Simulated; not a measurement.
# SnSb, r2SCAN: a self-consistent calculation at fixed positions

Program: an electronic-structure code (development build), plane waves with its own PAW datasets. The cell is a known structure type with other elements put in, at an estimated volume. It was generated, and needn't be a real material.

## Input

Lengths are in Å, energies in eV and positions fractional. Keys for the starting density, mixing and convergence are left out.

```yaml
crystal:
  lattice:
    - [0.0, 3.099194, 3.099194]
    - [3.099194, 0.0, 3.099194]
    - [3.099194, 3.099194, 0.0]
  atoms:
    - { symbol: Sn, position: [0.0, 0.0, 0.0] }
    - { symbol: Sb, position: [0.5, 0.5, 0.5] }
kpoints:
  mp_grid: { grid: [5, 5, 5], shift: [0.0, 0.0, 0.0] }
magnetization:
  spin_polarized: false
scf:
  occupations: { method: fermi_dirac }
  lower_state_search: "off"
hamiltonian:
  pseudopotentials: { kind: paw }
  xc: r2scan
basis:
  ecutwfc: 500
```

## Result

- Free energy: -12537.7041 eV per cell, -6268.8520 eV per atom (its zero depends on the PAW datasets)
- Energy extrapolated to zero smearing: -12537.6876 eV per cell
- Valence electrons: 29
- k-points at the start of the run: 10
- Spin: not polarised

Electrons near each atom are the smooth valence density's integral over a sphere (radii in Å: Sn 1.40, Sb 1.40). The spheres may overlap, only waves up to 11 Å⁻¹ are summed, and the values aren't ionic charges.

| Atom | Electrons |
|---|---|
| Sn 1 | 12.12 |
| Sb 2 | 13.06 |

Long-wave Fourier components of the smooth valence density, as its integral over the cell times exp(-iG·r), in electrons:

| h k l | d, Å | Re | Im |
|---|---|---|---|
| 0 0 1 | 3.579 | -0.83 | 0.00 |
| 0 1 0 | 3.579 | -0.83 | 0.00 |
| 1 0 0 | 3.579 | -0.83 | 0.00 |
| 1 1 1 | 3.579 | -0.83 | 0.00 |
| 0 1 1 | 3.099 | 17.4 | 0.00 |
| 1 0 1 | 3.099 | 17.4 | 0.00 |
| 1 1 0 | 3.099 | 17.4 | 0.00 |
| 0 1 -1 | 2.192 | 12.3 | 0.00 |
| 1 0 -1 | 2.192 | 12.3 | 0.00 |
| 1 1 2 | 2.192 | 12.3 | 0.00 |
| 1 2 1 | 2.192 | 12.3 | 0.00 |
| 1 -1 0 | 2.192 | 12.3 | 0.00 |
| 2 1 1 | 2.192 | 12.3 | 0.00 |
| 0 1 2 | 1.869 | -0.60 | 0.00 |

This state isn't known to be the ground state.
